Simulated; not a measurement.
# Cd2H4O4, r2SCAN: a self-consistent calculation at fixed positions

Program: an electronic-structure code (development build), plane waves with its own PAW datasets. The cell is a slab in vacuum. It was generated, and needn't be a real material.

## Input

Lengths are in Å, energies in eV and positions fractional. Keys for the starting density, mixing and convergence are left out.

```yaml
crystal:
  lattice:
    - [6.075434, 0.0, 0.0]
    - [-2.529276, 5.560839, 0.0]
    - [0.0, 0.0, 18.89921182]
  atoms:
    - { symbol: Cd, position: [0.934516, 0.629986, 0.54721565] }
    - { symbol: Cd, position: [0.641562, 0.93494, 0.55024579] }
    - { symbol: H, position: [0.275069, 0.608654, 0.47548742] }
    - { symbol: H, position: [0.580393, 0.270298, 0.47473372] }
    - { symbol: H, position: [0.37407, 0.390862, 0.49774275] }
    - { symbol: O, position: [0.991522, 0.988961, 0.49076632] }
    - { symbol: O, position: [0.116266, 0.54977, 0.45930714] }
    - { symbol: O, position: [0.532737, 0.108035, 0.44975421] }
    - { symbol: H, position: [0.597485, 0.595782, 0.45853809] }
    - { symbol: O, position: [0.560453, 0.546212, 0.51053847] }
kpoints:
  mp_grid: { grid: [3, 3, 1], shift: [0.5, 0.5, 0.0] }
magnetization:
  spin_polarized: false
scf:
  occupations: { method: fermi_dirac }
  lower_state_search: "off"
hamiltonian:
  pseudopotentials: { kind: paw }
  xc: r2scan
efield:
  axis: 3
  dipole_correction: true
basis:
  ecutwfc: 500
```

## Result

- Free energy: -18865.2045 eV per cell, -1886.5204 eV per atom (its zero depends on the PAW datasets)
- Energy extrapolated to zero smearing: -18865.1331 eV per cell
- Valence electrons: 68
- k-points at the start of the run: 5
- Spin: not polarised

Electrons near each atom are the smooth valence density's integral over a sphere (radii in Å: Cd 1.40, H 0.66, O 0.95). The spheres may overlap, only waves up to 11 Å⁻¹ are summed, and the values aren't ionic charges.

| Atom | Electrons |
|---|---|
| Cd 1 | 18.65 |
| Cd 2 | 18.55 |
| H 3 | 1.18 |
| H 4 | 0.95 |
| H 5 | 0.64 |
| O 6 | 5.34 |
| O 7 | 5.75 |
| O 8 | 5.60 |
| H 9 | 0.89 |
| O 10 | 5.87 |

Long-wave Fourier components of the smooth valence density, as its integral over the cell times exp(-iG·r), in electrons:

| h k l | d, Å | Re | Im |
|---|---|---|---|
| 0 0 1 | 18.899 | -64.8 | 7.79 |
| 0 0 2 | 9.450 | 56.1 | -14.3 |
| 0 0 3 | 6.300 | -43.2 | 18.5 |
| 0 1 0 | 5.561 | 1.78 | 19.3 |
| 1 0 0 | 5.530 | 2.51 | 19.6 |
| 0 1 1 | 5.335 | -7.96 | -17.3 |
| 0 1 -1 | 5.335 | 5.05 | -19.4 |
| 1 0 1 | 5.308 | -9.32 | -17.0 |
| 1 0 -1 | 5.308 | 4.37 | -19.9 |
| 1 -1 0 | 5.122 | -8.66 | -0.45 |
| 1 -1 1 | 4.944 | 7.13 | 0.34 |
| 1 -1 -1 | 4.944 | 8.34 | 0.67 |
| 0 1 2 | 4.793 | 12.6 | 13.8 |
| 0 1 -2 | 4.793 | -11.5 | 17.5 |

This state isn't known to be the ground state.
